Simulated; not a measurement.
# Bi2O4HoBr, r2SCAN: a self-consistent calculation at fixed positions

Program: an electronic-structure code (development build), plane waves with its own PAW datasets. The cell is strained, with displaced atoms. It was generated, and needn't be a real material.

## Input

Lengths are in Å, energies in eV and positions fractional. Keys for the starting density, mixing and convergence are left out.

```yaml
crystal:
  lattice:
    - [3.797785, 0.019363, -0.08563]
    - [0.019363, 3.831615, -0.063878]
    - [-0.202521, -0.151076, 9.30298]
  atoms:
    - { symbol: Bi, position: [0.509295, 0.509735, 0.730677] }
    - { symbol: Bi, position: [0.478632, 0.517285, 0.280236] }
    - { symbol: O, position: [0.52704, 0.01181, 0.843736] }
    - { symbol: O, position: [0.022143, 0.487342, 0.861517] }
    - { symbol: O, position: [0.493128, 0.006332, 0.156625] }
    - { symbol: O, position: [0.0151, 0.521883, 0.150827] }
    - { symbol: Ho, position: [0.010187, 0.962163, 0.998251] }
    - { symbol: Br, position: [0.957473, 0.978645, 0.495722] }
kpoints:
  mp_grid: { grid: [5, 5, 2], shift: [0.5, 0.0, 0.5] }
magnetization:
  spin_polarized: false
scf:
  occupations: { method: fermi_dirac, width: 0.1064 }
  lower_state_search: standard
hamiltonian:
  pseudopotentials: { kind: paw }
  xc: r2scan
basis:
  ecutwfc: 500
```

## Result

- Free energy: -41222.7760 eV per cell, -5152.8470 eV per atom (its zero depends on the PAW datasets)
- Energy extrapolated to zero smearing: -41222.5886 eV per cell
- Valence electrons: 82
- k-points at the start of the run: 25
- Spin: not polarised

Electrons near each atom are the smooth valence density's integral over a sphere (radii in Å: Bi 1.40, O 0.95, Ho 1.40, Br 1.40). The spheres may overlap, only waves up to 11 Å⁻¹ are summed, and the values aren't ionic charges.

| Atom | Electrons |
|---|---|
| Bi 1 | 12.75 |
| Bi 2 | 12.76 |
| O 3 | 5.76 |
| O 4 | 5.74 |
| O 5 | 5.72 |
| O 6 | 5.74 |
| Ho 7 | 18.98 |
| Br 8 | 6.13 |

Long-wave Fourier components of the smooth valence density, as its integral over the cell times exp(-iG·r), in electrons:

| h k l | d, Å | Re | Im |
|---|---|---|---|
| 0 0 1 | 9.292 | 22.8 | -0.13 |
| 0 0 2 | 4.646 | -5.80 | 2.24 |
| 0 1 0 | 3.830 | 0.05 | 5.55 |
| 1 0 0 | 3.795 | 0.33 | -1.17 |
| 0 1 -1 | 3.582 | 11.8 | 2.45 |
| 1 0 -1 | 3.569 | 17.3 | -1.90 |
| 0 1 1 | 3.501 | 14.5 | 2.70 |
| 1 0 1 | 3.460 | 12.4 | -2.42 |
| 0 0 3 | 3.097 | 0.49 | 0.46 |
| 1 0 -2 | 3.005 | 32.6 | 0.79 |
| 0 1 -2 | 3.004 | 28.7 | 3.14 |
| 0 1 2 | 2.909 | 29.4 | 1.58 |
| 1 0 2 | 2.878 | 30.8 | 0.02 |
| 1 1 0 | 2.708 | 11.8 | 4.68 |

This state isn't known to be the ground state.
